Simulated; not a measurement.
# Gd2, r2SCAN +U: a self-consistent calculation at fixed positions

Program: an electronic-structure code (development build), plane waves with its own PAW datasets. The cell matches entry 9010991 of the Crystallography Open Database, at 1.038 times its volume per atom.

## Input

Lengths are in Å, energies in eV and positions fractional. Keys for the starting density, mixing and convergence are left out.

```yaml
crystal:
  lattice:
    - [3.68111931, 0.0, 0.0]
    - [-1.84055966, 3.18794449, 0.0]
    - [0.0, 0.0, 5.85435658]
  atoms:
    - { symbol: Gd, position: [0.33333, 0.66667, 0.25] }
    - { symbol: Gd, position: [0.66666, 0.33333, 0.75] }
kpoints:
  mp_grid: { grid: [6, 6, 3], shift: [0.0, 0.0, 0.5] }
magnetization:
  spin_polarized: true
scf:
  occupations: { method: fermi_dirac }
hamiltonian:
  pseudopotentials: { kind: paw }
  xc: r2scan
  hubbard:
    projectors: all-electron-ortho-atomic
    sites: [{ species: Gd, l: f, u_eff: 3.97 }]
basis:
  ecutwfc: 500
```

## Result

- Free energy: -18692.4008 eV per cell, -9346.2004 eV per atom (its zero depends on the PAW datasets)
- Energy extrapolated to zero smearing: -18692.3769 eV per cell
- Valence electrons: 36
- k-points at the start of the run: 56 (the crystal's symmetry wasn't imposed)
- Spin: collinear
- Total spin moment of the cell: about 15.9 μB

Electrons near each atom are the smooth valence density's integral over a sphere (radii in Å: Gd 1.40). The spheres may overlap, only waves up to 11 Å⁻¹ are summed, and the values aren't ionic charges. The spin moments are the program's own, from other spheres that don't overlap.

| Atom | Electrons | Spin moment, μB |
|---|---|---|
| Gd 1 | 15.65 | 7.61 |
| Gd 2 | 15.65 | 7.61 |

Long-wave Fourier components of the smooth valence density, as its integral over the cell times exp(-iG·r), in electrons:

| h k l | d, Å | Re | Im |
|---|---|---|---|
| 0 1 0 | 3.188 | -10.8 | 0.00 |
| 1 -1 0 | 3.188 | -10.8 | 0.00 |
| 1 0 0 | 3.188 | -10.8 | 0.00 |
| 0 0 2 | 2.927 | -20.1 | 0.00 |
| 0 1 1 | 2.800 | 16.8 | 0.00 |
| 0 1 -1 | 2.800 | -16.8 | 0.00 |
| 1 -1 1 | 2.800 | 16.8 | 0.00 |
| 1 -1 -1 | 2.800 | -16.8 | 0.00 |
| 1 0 1 | 2.800 | -16.8 | 0.00 |
| 1 0 -1 | 2.800 | 16.8 | 0.00 |
| 0 1 2 | 2.156 | 7.37 | 0.00 |
| 0 1 -2 | 2.156 | 7.37 | 0.00 |
| 1 -1 2 | 2.156 | 7.37 | 0.00 |
| 1 -1 -2 | 2.156 | 7.37 | 0.00 |

This state isn't known to be the ground state.
